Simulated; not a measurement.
# Si2Cs4F13, r2SCAN: a self-consistent calculation at fixed positions

Program: an electronic-structure code (development build), plane waves with its own PAW datasets. The cell is a crystal's, with a point defect. It was generated, and needn't be a real material.

## Input

Lengths are in Å, energies in eV and positions fractional. Keys for the starting density, mixing and convergence are left out.

```yaml
crystal:
  lattice:
    - [-5.250903, 9.726634, 4.209369]
    - [4.676704, -0.379064, 4.393298]
    - [4.311643, 4.400689, -0.014003]
  atoms:
    - { symbol: Si, position: [0.995001, 0.014854, 0.005867] }
    - { symbol: Si, position: [0.498531, 0.503853, 0.9688] }
    - { symbol: Cs, position: [0.115517, 0.363757, 0.272023] }
    - { symbol: Cs, position: [0.610257, 0.862175, 0.244173] }
    - { symbol: Cs, position: [0.382787, 0.127572, 0.722858] }
    - { symbol: Cs, position: [0.862431, 0.596286, 0.746304] }
    - { symbol: F, position: [0.401632, 0.626114, 0.198205] }
    - { symbol: F, position: [0.888871, 0.119371, 0.190138] }
    - { symbol: F, position: [0.082379, 0.843948, 0.264651] }
    - { symbol: F, position: [0.603368, 0.38284, 0.224448] }
    - { symbol: F, position: [0.116528, 0.895557, 0.766373] }
    - { symbol: F, position: [0.609515, 0.434983, 0.803572] }
    - { symbol: F, position: [0.393782, 0.621517, 0.795447] }
    - { symbol: F, position: [0.896708, 0.080756, 0.800018] }
    - { symbol: F, position: [0.096192, 0.306906, 0.767269] }
    - { symbol: F, position: [0.604545, 0.813713, 0.833341] }
    - { symbol: F, position: [0.398702, 0.18685, 0.233625] }
    - { symbol: F, position: [0.889312, 0.672045, 0.202371] }
    - { symbol: F, position: [0.788699, 0.262747, 0.493198] }
kpoints:
  mp_grid: { grid: [2, 4, 4], shift: [0.5, 0.0, 0.5] }
magnetization:
  spin_polarized: false
scf:
  occupations: { method: gaussian, width: 0.2569 }
  lower_state_search: "off"
hamiltonian:
  pseudopotentials: { kind: paw }
  xc: r2scan
basis:
  ecutwfc: 500
```

## Result

- Free energy: -34563.0268 eV per cell, -1819.1067 eV per atom (its zero depends on the PAW datasets)
- Energy extrapolated to zero smearing: -34562.8936 eV per cell
- Valence electrons: 135
- k-points at the start of the run: 16
- Spin: not polarised

Electrons near each atom are the smooth valence density's integral over a sphere (radii in Å: Si 1.40, Cs 1.40, F 0.96). The spheres may overlap, only waves up to 11 Å⁻¹ are summed, and the values aren't ionic charges.

| Atom | Electrons |
|---|---|
| Si 1 | 4.15 |
| Si 2 | 4.70 |
| Cs 3 | 6.69 |
| Cs 4 | 6.70 |
| Cs 5 | 6.69 |
| Cs 6 | 6.69 |
| F 7 | 6.68 |
| F 8 | 6.70 |
| F 9 | 6.65 |
| F 10 | 6.65 |
| F 11 | 6.63 |
| F 12 | 6.79 |
| F 13 | 6.70 |
| F 14 | 6.70 |
| F 15 | 6.76 |
| F 16 | 6.72 |
| F 17 | 6.71 |
| F 18 | 6.64 |
| F 19 | 6.42 |

Long-wave Fourier components of the smooth valence density, as its integral over the cell times exp(-iG·r), in electrons:

| h k l | d, Å | Re | Im |
|---|---|---|---|
| 1 0 0 | 10.839 | 0.79 | 8.83 |
| 1 -1 0 | 5.569 | 14.8 | 1.49 |
| 1 0 1 | 5.431 | -3.49 | 0.29 |
| 0 1 0 | 5.424 | -2.47 | -3.77 |
| 2 0 0 | 5.419 | 21.0 | 3.91 |
| 0 1 1 | 5.351 | -1.39 | 10.5 |
| 0 0 1 | 5.038 | 14.0 | -0.81 |
| 1 1 1 | 5.019 | 20.7 | 1.30 |
| 2 0 1 | 4.691 | 15.8 | -3.67 |
| 1 -1 -1 | 4.604 | 17.2 | 2.14 |
| 2 -1 0 | 4.588 | -3.03 | -4.26 |
| 1 1 0 | 4.353 | 16.7 | -5.72 |
| 2 1 1 | 4.032 | 0.00 | -4.66 |
| 1 0 -1 | 4.019 | -6.17 | -1.23 |

This state isn't known to be the ground state.
